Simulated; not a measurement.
# TeCs2Re6, a composed functional: a self-consistent calculation at fixed positions

Program: an electronic-structure code (development build), plane waves with its own PAW datasets. The cell is a known structure type with other elements put in, at an estimated volume. It was generated, and needn't be a real material.

## Input

Lengths are in Å, energies in eV and positions fractional. Keys for the starting density, mixing and convergence are left out.

```yaml
crystal:
  lattice:
    - [0.0, 4.81283364, 4.81283364]
    - [4.81283364, 0.0, 4.81283364]
    - [4.81283364, 4.81283364, 0.0]
  atoms:
    - { symbol: Te, position: [0.0, 0.0, 0.0] }
    - { symbol: Cs, position: [0.25, 0.25, 0.25] }
    - { symbol: Cs, position: [0.75, 0.75, 0.75] }
    - { symbol: Re, position: [0.76, 0.24, 0.24] }
    - { symbol: Re, position: [0.24, 0.76, 0.24] }
    - { symbol: Re, position: [0.24, 0.76, 0.76] }
    - { symbol: Re, position: [0.76, 0.24, 0.76] }
    - { symbol: Re, position: [0.24, 0.24, 0.76] }
    - { symbol: Re, position: [0.76, 0.76, 0.24] }
kpoints:
  mp_grid: { grid: [3, 3, 3], shift: [0.0, 0.0, 0.0] }
magnetization:
  spin_polarized: false
scf:
  occupations: { method: fermi_dirac, width: 0.0134 }
  lower_state_search: "off"
hamiltonian:
  pseudopotentials: { kind: paw }
  xc: { exchange: slater, correlation: pbe }
basis:
  ecutwfc: 420
```

## Result

- Free energy: -80740.2805 eV per cell, -8971.1423 eV per atom (its zero depends on the PAW datasets)
- Energy extrapolated to zero smearing: -80740.2721 eV per cell
- Valence electrons: 124
- k-points at the start of the run: 4
- Spin: not polarised

Electrons near each atom are the smooth valence density's integral over a sphere (radii in Å: Te 1.40, Cs 1.40, Re 1.40). The spheres may overlap, only waves up to 11 Å⁻¹ are summed, and the values aren't ionic charges.

| Atom | Electrons |
|---|---|
| Te 1 | 15.97 |
| Cs 2 | 6.71 |
| Cs 3 | 6.71 |
| Re 4 | 13.36 |
| Re 5 | 13.36 |
| Re 6 | 13.36 |
| Re 7 | 13.36 |
| Re 8 | 13.36 |
| Re 9 | 13.36 |

Long-wave Fourier components of the smooth valence density, as its integral over the cell times exp(-iG·r), in electrons:

| h k l | d, Å | Re | Im |
|---|---|---|---|
| 0 0 1 | 5.557 | 18.0 | 0.00 |
| 0 1 0 | 5.557 | 18.0 | 0.00 |
| 1 0 0 | 5.557 | 18.0 | 0.00 |
| 1 1 1 | 5.557 | 18.0 | 0.00 |
| 0 1 1 | 4.813 | 24.7 | 0.00 |
| 1 0 1 | 4.813 | 24.7 | 0.00 |
| 1 1 0 | 4.813 | 24.7 | 0.00 |
| 0 1 -1 | 3.403 | -0.26 | 0.00 |
| 1 0 -1 | 3.403 | -0.26 | 0.00 |
| 1 1 2 | 3.403 | -0.26 | 0.00 |
| 1 2 1 | 3.403 | -0.26 | 0.00 |
| 1 -1 0 | 3.403 | -0.26 | 0.00 |
| 2 1 1 | 3.403 | -0.26 | 0.00 |
| 0 1 2 | 2.902 | 7.96 | 0.00 |

This state isn't known to be the ground state.
